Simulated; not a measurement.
# Er2B6Mo2, PBE: a self-consistent calculation at fixed positions

Program: an electronic-structure code (development build), plane waves with its own PAW datasets. The cell is strained, with displaced atoms. It was generated, and needn't be a real material.

## Input

Lengths are in Å, energies in eV and positions fractional. Keys for the starting density, mixing and convergence are left out.

```yaml
crystal:
  lattice:
    - [6.737895, 0.049609, 0.014151]
    - [0.023024, 3.13592, -0.002431]
    - [-1.065678, -0.012005, 5.203572]
  atoms:
    - { symbol: Er, position: [0.299966, 0.254445, 0.824654] }
    - { symbol: Er, position: [0.697943, 0.73851, 0.175775] }
    - { symbol: B, position: [0.987023, 0.287334, 0.411726] }
    - { symbol: B, position: [0.000807, 0.772979, 0.593069] }
    - { symbol: Mo, position: [0.784897, 0.229734, 0.695114] }
    - { symbol: Mo, position: [0.227908, 0.723704, 0.318794] }
    - { symbol: B, position: [0.998246, 0.256585, 0.078754] }
    - { symbol: B, position: [0.011322, 0.763445, 0.911812] }
    - { symbol: B, position: [0.475614, 0.253557, 0.420944] }
    - { symbol: B, position: [0.518167, 0.73265, 0.568341] }
kpoints:
  mp_grid: { grid: [3, 6, 4], shift: [0.5, 0.5, 0.5] }
magnetization:
  spin_polarized: false
scf:
  occupations: { method: fermi_dirac }
  lower_state_search: "off"
hamiltonian:
  pseudopotentials: { kind: paw }
  xc: pbe
basis:
  ecutwfc: 420
```

## Result

- Free energy: -35024.8095 eV per cell, -3502.4810 eV per atom (its zero depends on the PAW datasets)
- Energy extrapolated to zero smearing: -35024.3055 eV per cell
- Valence electrons: 90
- k-points at the start of the run: 36
- Spin: not polarised

Electrons near each atom are the smooth valence density's integral over a sphere (radii in Å: Er 1.40, B 1.15, Mo 1.40). The spheres may overlap, only waves up to 11 Å⁻¹ are summed, and the values aren't ionic charges.

| Atom | Electrons |
|---|---|
| Er 1 | 20.31 |
| Er 2 | 20.29 |
| B 3 | 3.33 |
| B 4 | 3.46 |
| Mo 5 | 13.11 |
| Mo 6 | 13.09 |
| B 7 | 3.33 |
| B 8 | 3.43 |
| B 9 | 3.28 |
| B 10 | 3.29 |

Long-wave Fourier components of the smooth valence density, as its integral over the cell times exp(-iG·r), in electrons:

| h k l | d, Å | Re | Im |
|---|---|---|---|
| 1 0 0 | 6.603 | -2.99 | -0.32 |
| 0 0 1 | 5.206 | 4.23 | 0.40 |
| 1 0 -1 | 4.551 | -13.6 | -0.71 |
| 1 0 1 | 3.743 | 8.43 | 1.79 |
| 2 0 0 | 3.302 | -31.2 | 1.17 |
| 0 1 0 | 3.136 | -2.10 | -0.05 |
| 2 0 -1 | 3.078 | 12.7 | -0.84 |
| 1 1 0 | 2.848 | -11.9 | 0.76 |
| 1 -1 0 | 2.817 | 13.1 | 2.17 |
| 0 1 -1 | 2.688 | -33.0 | -3.34 |
| 0 1 1 | 2.684 | 32.7 | 2.03 |
| 1 0 -2 | 2.604 | -25.2 | -0.59 |
| 0 0 2 | 2.603 | -21.5 | 0.98 |
| 1 1 -1 | 2.596 | -8.10 | -1.53 |

This state isn't known to be the ground state.
